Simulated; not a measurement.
# Br6B2, r2SCAN: a self-consistent calculation at fixed positions

Program: an electronic-structure code (development build), plane waves with its own PAW datasets. The cell is strained, with displaced atoms. It was generated, and needn't be a real material.

## Input

Lengths are in Å, energies in eV and positions fractional. Keys for the starting density, mixing and convergence are left out.

```yaml
crystal:
  lattice:
    - [6.519411, 0.079042, 0.016498]
    - [-3.191253, 5.452756, -0.026768]
    - [0.017677, -0.022913, 6.851977]
  atoms:
    - { symbol: Br, position: [0.317812, 0.992201, 0.266294] }
    - { symbol: Br, position: [0.348869, 0.385587, 0.751757] }
    - { symbol: Br, position: [0.996441, 0.318189, 0.229472] }
    - { symbol: Br, position: [0.715839, 0.017725, 0.738881] }
    - { symbol: Br, position: [0.653642, 0.659324, 0.267486] }
    - { symbol: Br, position: [0.010163, 0.654258, 0.773854] }
    - { symbol: B, position: [0.314937, 0.679411, 0.236665] }
    - { symbol: B, position: [0.679335, 0.317043, 0.751028] }
kpoints:
  mp_grid: { grid: [3, 4, 3], shift: [0.0, 0.5, 0.5] }
magnetization:
  spin_polarized: false
scf:
  occupations: { method: fermi_dirac }
  lower_state_search: "off"
hamiltonian:
  pseudopotentials: { kind: paw }
  xc: r2scan
basis:
  ecutwfc: 500
```

## Result

- Free energy: -17071.1604 eV per cell, -2133.8950 eV per atom (its zero depends on the PAW datasets)
- Energy extrapolated to zero smearing: -17071.1604 eV per cell
- Valence electrons: 48
- k-points at the start of the run: 18
- Spin: not polarised

Electrons near each atom are the smooth valence density's integral over a sphere (radii in Å: Br 1.40, B 1.15). The spheres may overlap, only waves up to 11 Å⁻¹ are summed, and the values aren't ionic charges.

| Atom | Electrons |
|---|---|
| Br 1 | 6.09 |
| Br 2 | 5.93 |
| Br 3 | 5.99 |
| Br 4 | 6.06 |
| Br 5 | 5.97 |
| Br 6 | 6.02 |
| B 7 | 2.33 |
| B 8 | 2.26 |

Long-wave Fourier components of the smooth valence density, as its integral over the cell times exp(-iG·r), in electrons:

| h k l | d, Å | Re | Im |
|---|---|---|---|
| 0 0 1 | 6.852 | 0.26 | 0.03 |
| 1 0 0 | 5.667 | -0.57 | 0.16 |
| 1 -1 0 | 5.545 | -1.90 | 2.37 |
| 0 1 0 | 5.491 | -3.41 | 0.15 |
| 1 0 1 | 4.369 | -2.19 | 0.27 |
| 1 0 -1 | 4.364 | 5.67 | -1.21 |
| 1 -1 1 | 4.327 | 0.29 | -0.09 |
| 0 1 -1 | 4.299 | -4.24 | 1.29 |
| 1 -1 -1 | 4.294 | -2.01 | 0.40 |
| 0 1 1 | 4.271 | 1.74 | -1.90 |
| 0 0 2 | 3.426 | -23.1 | 0.96 |
| 2 -1 0 | 3.259 | -9.30 | 0.86 |
| 1 1 0 | 3.226 | -3.57 | 0.19 |
| 1 -2 0 | 3.159 | -7.92 | -0.52 |

This state isn't known to be the ground state.
